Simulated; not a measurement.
# V2Cl2O2, r2SCAN +U: a self-consistent calculation at fixed positions

Program: an electronic-structure code (development build), plane waves with its own PAW datasets. The cell matches entry 2106692 of the Crystallography Open Database, at 0.967 times its volume per atom.

## Input

Lengths are in Å, energies in eV and positions fractional. Keys for the starting density, mixing and convergence are left out.

```yaml
crystal:
  lattice:
    - [3.73753967, 0.0, 0.0]
    - [0.0, 3.26293146, 0.0]
    - [0.0, 0.0, 7.82114782]
  atoms:
    - { symbol: V, position: [0.0, 0.5, 0.1148] }
    - { symbol: V, position: [0.5, 0.0, 0.8852] }
    - { symbol: Cl, position: [0.0, 0.0, 0.3279] }
    - { symbol: Cl, position: [0.5, 0.5, 0.6721] }
    - { symbol: O, position: [0.0, 0.0, 0.9542] }
    - { symbol: O, position: [0.5, 0.5, 0.0458] }
kpoints:
  mp_grid: { grid: [5, 6, 3], shift: [0.0, 0.5, 0.5] }
magnetization:
  spin_polarized: true
scf:
  occupations: { method: methfessel_paxton, width: 0.2897 }
hamiltonian:
  pseudopotentials: { kind: paw }
  xc: r2scan
  hubbard:
    projectors: all-electron-ortho-atomic
    sites: [{ species: V, l: d, u_eff: 5.65 }]
basis:
  ecutwfc: 500
```

## Result

- Free energy: -9140.3814 eV per cell, -1523.3969 eV per atom (its zero depends on the PAW datasets)
- Energy extrapolated to zero smearing: -9140.3814 eV per cell
- Valence electrons: 52
- k-points at the start of the run: 18
- Spin: collinear
- Total spin moment of the cell: about 4.0 μB

Electrons near each atom are the smooth valence density's integral over a sphere (radii in Å: V 1.40, Cl 1.28, O 0.95). The spheres may overlap, only waves up to 11 Å⁻¹ are summed, and the values aren't ionic charges. The spin moments are the program's own, from other spheres that don't overlap.

| Atom | Electrons | Spin moment, μB |
|---|---|---|
| V 1 | 12.62 | 1.55 |
| V 2 | 12.62 | 1.55 |
| Cl 3 | 6.35 | -0.01 |
| Cl 4 | 6.35 | -0.01 |
| O 5 | 5.89 | -0.01 |
| O 6 | 5.89 | -0.01 |

Long-wave Fourier components of the smooth valence density, as its integral over the cell times exp(-iG·r), in electrons:

| h k l | d, Å | Re | Im |
|---|---|---|---|
| 0 0 1 | 7.821 | 22.9 | 0.00 |
| 0 0 2 | 3.911 | 5.83 | 0.00 |
| 1 0 1 | 3.372 | 0.00 | -16.1 |
| 1 0 -1 | 3.372 | 0.00 | 16.1 |
| 0 1 1 | 3.011 | 0.00 | 6.99 |
| 0 1 -1 | 3.011 | 0.00 | -6.99 |
| 1 0 2 | 2.702 | 0.00 | -5.66 |
| 1 0 -2 | 2.702 | 0.00 | 5.66 |
| 0 0 3 | 2.607 | 2.65 | 0.00 |
| 0 1 2 | 2.505 | 0.00 | 22.7 |
| 0 1 -2 | 2.505 | 0.00 | -22.7 |
| 1 1 0 | 2.458 | -1.24 | 0.00 |
| 1 -1 0 | 2.458 | -1.24 | 0.00 |
| 1 1 1 | 2.345 | -4.97 | 0.00 |

This state isn't known to be the ground state.
